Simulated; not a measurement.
# Fe2O6Bi2, PBE +U: a self-consistent calculation at fixed positions

Program: an electronic-structure code (development build), plane waves with its own PAW datasets. The cell matches entry 1531017 of the Crystallography Open Database, at 1.007 times its volume per atom.

## Input

Lengths are in Å, energies in eV and positions fractional. Keys for the starting density, mixing and convergence are left out.

```yaml
crystal:
  lattice:
    - [3.98836433, 3.96061328, 0.0]
    - [0.05530166, 3.9880737, 3.96052308]
    - [3.98836433, 0.02746041, 3.96052308]
  atoms:
    - { symbol: Fe, position: [0.25, 0.25, 0.25] }
    - { symbol: Fe, position: [0.75, 0.75, 0.75] }
    - { symbol: O, position: [0.0, 0.5, 0.0] }
    - { symbol: O, position: [0.5, 0.0, 0.5] }
    - { symbol: O, position: [0.0, 0.0, 0.5] }
    - { symbol: O, position: [0.5, 0.5, 0.0] }
    - { symbol: O, position: [0.0, 0.5, 0.5] }
    - { symbol: O, position: [0.5, 0.0, 0.0] }
    - { symbol: Bi, position: [0.0, 0.0, 0.0] }
    - { symbol: Bi, position: [0.5, 0.5, 0.5] }
kpoints:
  mp_grid: { grid: [4, 4, 4], shift: [0.5, 0.5, 0.5] }
magnetization:
  spin_polarized: true
scf:
  occupations: { method: fermi_dirac }
hamiltonian:
  pseudopotentials: { kind: paw }
  xc: pbe
  hubbard:
    projectors: all-electron-ortho-atomic
    sites: [{ species: Fe, l: d, u_eff: 2.64 }]
basis:
  ecutwfc: 420
```

## Result

- Free energy: -37151.6250 eV per cell, -3715.1625 eV per atom (its zero depends on the PAW datasets)
- Energy extrapolated to zero smearing: -37151.6215 eV per cell
- Valence electrons: 98
- k-points at the start of the run: 32 (the crystal's symmetry wasn't imposed)
- Spin: collinear
- Total spin moment of the cell: about 0.0 μB

Electrons near each atom are the smooth valence density's integral over a sphere (radii in Å: Fe 1.40, O 0.95, Bi 1.40). The spheres may overlap, only waves up to 11 Å⁻¹ are summed, and the values aren't ionic charges. The spin moments are the program's own, from other spheres that don't overlap.

| Atom | Electrons | Spin moment, μB |
|---|---|---|
| Fe 1 | 16.12 | -3.75 |
| Fe 2 | 16.12 | 3.75 |
| O 3 | 5.64 | 0.00 |
| O 4 | 5.64 | 0.00 |
| O 5 | 5.64 | 0.00 |
| O 6 | 5.64 | 0.00 |
| O 7 | 5.64 | 0.00 |
| O 8 | 5.64 | 0.00 |
| Bi 9 | 12.33 | 0.00 |
| Bi 10 | 12.33 | 0.00 |

Long-wave Fourier components of the smooth valence density, as its integral over the cell times exp(-iG·r), in electrons:

| h k l | d, Å | Re | Im |
|---|---|---|---|
| 0 1 1 | 3.961 | -16.1 | 0.00 |
| 1 0 1 | 3.961 | -16.1 | 0.00 |
| 1 1 0 | 3.961 | -16.1 | 0.00 |
| 1 1 2 | 2.810 | 27.4 | 0.00 |
| 1 2 1 | 2.810 | 27.4 | 0.00 |
| 2 1 1 | 2.810 | 27.4 | 0.00 |
| 1 -1 0 | 2.791 | 27.3 | 0.00 |
| 0 1 -1 | 2.791 | 27.3 | 0.00 |
| 1 0 -1 | 2.791 | 27.3 | 0.00 |
| 2 2 2 | 2.303 | 14.0 | 0.00 |
| 0 2 0 | 2.281 | 13.7 | 0.00 |
| 2 0 0 | 2.281 | 13.7 | 0.00 |
| 0 0 2 | 2.281 | 13.7 | 0.00 |
| 0 2 2 | 1.980 | 43.1 | 0.00 |

This state isn't known to be the ground state.
